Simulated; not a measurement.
# TlKRb2F6, B3LYP5: a self-consistent calculation at fixed positions

Program: an electronic-structure code (development build), plane waves with its own PAW datasets. The cell is a known structure type with other elements put in, then strained and with its atoms displaced. It was generated, and needn't be a real material.

## Input

Lengths are in Å, energies in eV and positions fractional. Keys for the starting density, mixing and convergence are left out.

```yaml
crystal:
  lattice:
    - [0.207952, 6.326627, -0.056793]
    - [6.330871, 0.207952, 0.022716]
    - [3.253314, 3.307537, -4.364375]
  atoms:
    - { symbol: Tl, position: [0.999715, 0.993222, 0.000616] }
    - { symbol: K, position: [0.508231, 0.511157, 0.003112] }
    - { symbol: Rb, position: [0.744214, 0.24025, 0.496518] }
    - { symbol: Rb, position: [0.244904, 0.757008, 0.505938] }
    - { symbol: F, position: [0.258535, 0.815109, 0.988508] }
    - { symbol: F, position: [0.824583, 0.732936, 0.994727] }
    - { symbol: F, position: [0.737696, 0.194302, 0.002586] }
    - { symbol: F, position: [0.176674, 0.251409, 0.021104] }
    - { symbol: F, position: [0.209796, 0.194387, 0.600093] }
    - { symbol: F, position: [0.790167, 0.800074, 0.411382] }
kpoints:
  mp_grid: { grid: [2, 2, 3], shift: [0, 0, 0] }
magnetization:
  spin_polarized: false
scf:
  occupations: { method: fermi_dirac }
hamiltonian:
  pseudopotentials: { kind: paw }
  xc: b3lyp5
basis:
  ecutwfc: 420
```

## Result

The hybrid ran on the mesh above. Its free energy and density were then corrected to a 4×4×4 mesh, by adding the change that a BLYP run showed between the two meshes.

- Free energy: -24405.1276 eV per cell, -2440.5128 eV per atom (its zero depends on the PAW datasets)
- Valence electrons: 82
- k-points at the start of the run: 8
- Spin: not polarised

Electrons near each atom are the smooth valence density's integral over a sphere (radii in Å: Tl 1.40, K 1.40, Rb 1.40, F 0.96). The spheres may overlap, only waves up to 11 Å⁻¹ are summed, and the values aren't ionic charges.

| Atom | Electrons |
|---|---|
| Tl 1 | 12.90 |
| K 2 | 7.94 |
| Rb 3 | 7.45 |
| Rb 4 | 7.45 |
| F 5 | 6.84 |
| F 6 | 6.78 |
| F 7 | 6.79 |
| F 8 | 6.76 |
| F 9 | 6.94 |
| F 10 | 6.89 |

Long-wave Fourier components of the smooth valence density, as its integral over the cell times exp(-iG·r), in electrons:

| h k l | d, Å | Re | Im |
|---|---|---|---|
| 1 0 1 | 5.155 | 12.3 | 0.04 |
| 0 1 0 | 5.132 | 12.0 | 0.77 |
| 0 1 1 | 5.092 | 7.64 | 0.89 |
| 1 0 0 | 5.065 | 11.1 | 0.36 |
| 1 1 1 | 4.622 | 16.3 | -1.06 |
| 0 0 1 | 4.347 | 18.9 | 0.02 |
| 1 -1 0 | 4.327 | 15.4 | -1.85 |
| 1 1 2 | 3.179 | 11.6 | 1.19 |
| 0 2 1 | 3.160 | 12.8 | -0.48 |
| 2 0 1 | 3.158 | 13.8 | -0.66 |
| 1 1 0 | 3.155 | 11.7 | -0.76 |
| 1 -1 1 | 3.095 | 11.8 | -1.48 |
| 1 -1 -1 | 3.039 | 9.27 | -0.12 |
| 2 1 2 | 2.764 | -6.78 | 1.18 |

This state isn't known to be the ground state.
